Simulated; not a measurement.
# Be2Ga, LDA: a self-consistent calculation at fixed positions

Program: an electronic-structure code (development build), plane waves with its own PAW datasets. The cell is a known structure type with other elements put in, then strained and with its atoms displaced. It was generated, and needn't be a real material.

## Input

Lengths are in Å, energies in eV and positions fractional. Keys for the starting density, mixing and convergence are left out.

```yaml
crystal:
  lattice:
    - [0.029381, 2.473933, 2.446561]
    - [2.507104, 0.005648, 2.470293]
    - [2.492129, 2.482691, 0.020623]
  atoms:
    - { symbol: Be, position: [0.243506, 0.288324, 0.254725] }
    - { symbol: Be, position: [0.764316, 0.699224, 0.757692] }
    - { symbol: Ga, position: [0.04832, 0.006606, 0.989956] }
kpoints:
  mp_grid: { grid: [6, 6, 6], shift: [0.5, 0.5, 0.5] }
magnetization:
  spin_polarized: false
scf:
  occupations: { method: fermi_dirac }
  lower_state_search: "off"
hamiltonian:
  pseudopotentials: { kind: paw }
  xc: lda
basis:
  ecutwfc: 420
```

## Result

- Free energy: -3881.7562 eV per cell, -1293.9187 eV per atom (its zero depends on the PAW datasets)
- Energy extrapolated to zero smearing: -3881.7435 eV per cell
- Valence electrons: 17
- k-points at the start of the run: 108
- Spin: not polarised

Electrons near each atom are the smooth valence density's integral over a sphere (radii in Å: Be 1.31, Ga 1.40). The spheres may overlap, only waves up to 11 Å⁻¹ are summed, and the values aren't ionic charges.

| Atom | Electrons |
|---|---|
| Be 1 | 2.56 |
| Be 2 | 2.61 |
| Ga 3 | 13.05 |

Long-wave Fourier components of the smooth valence density, as its integral over the cell times exp(-iG·r), in electrons:

| h k l | d, Å | Re | Im |
|---|---|---|---|
| 1 1 1 | 2.873 | 8.84 | -2.51 |
| 0 1 0 | 2.864 | 8.50 | -0.39 |
| 0 0 1 | 2.841 | 8.83 | 0.57 |
| 1 0 0 | 2.828 | 8.48 | -2.66 |
| 0 1 1 | 2.485 | 7.51 | 0.18 |
| 1 0 1 | 2.475 | 7.22 | -1.90 |
| 1 1 0 | 2.448 | 6.97 | -2.77 |
| 1 2 1 | 1.760 | 5.75 | -1.94 |
| 1 1 2 | 1.759 | 5.99 | -1.33 |
| 1 -1 0 | 1.748 | 5.78 | -1.55 |
| 0 1 -1 | 1.742 | 5.93 | -0.64 |
| 2 1 1 | 1.739 | 5.08 | -3.37 |
| 1 0 -1 | 1.728 | 5.58 | -2.17 |
| 1 2 2 | 1.505 | 5.12 | -1.34 |

This state isn't known to be the ground state.
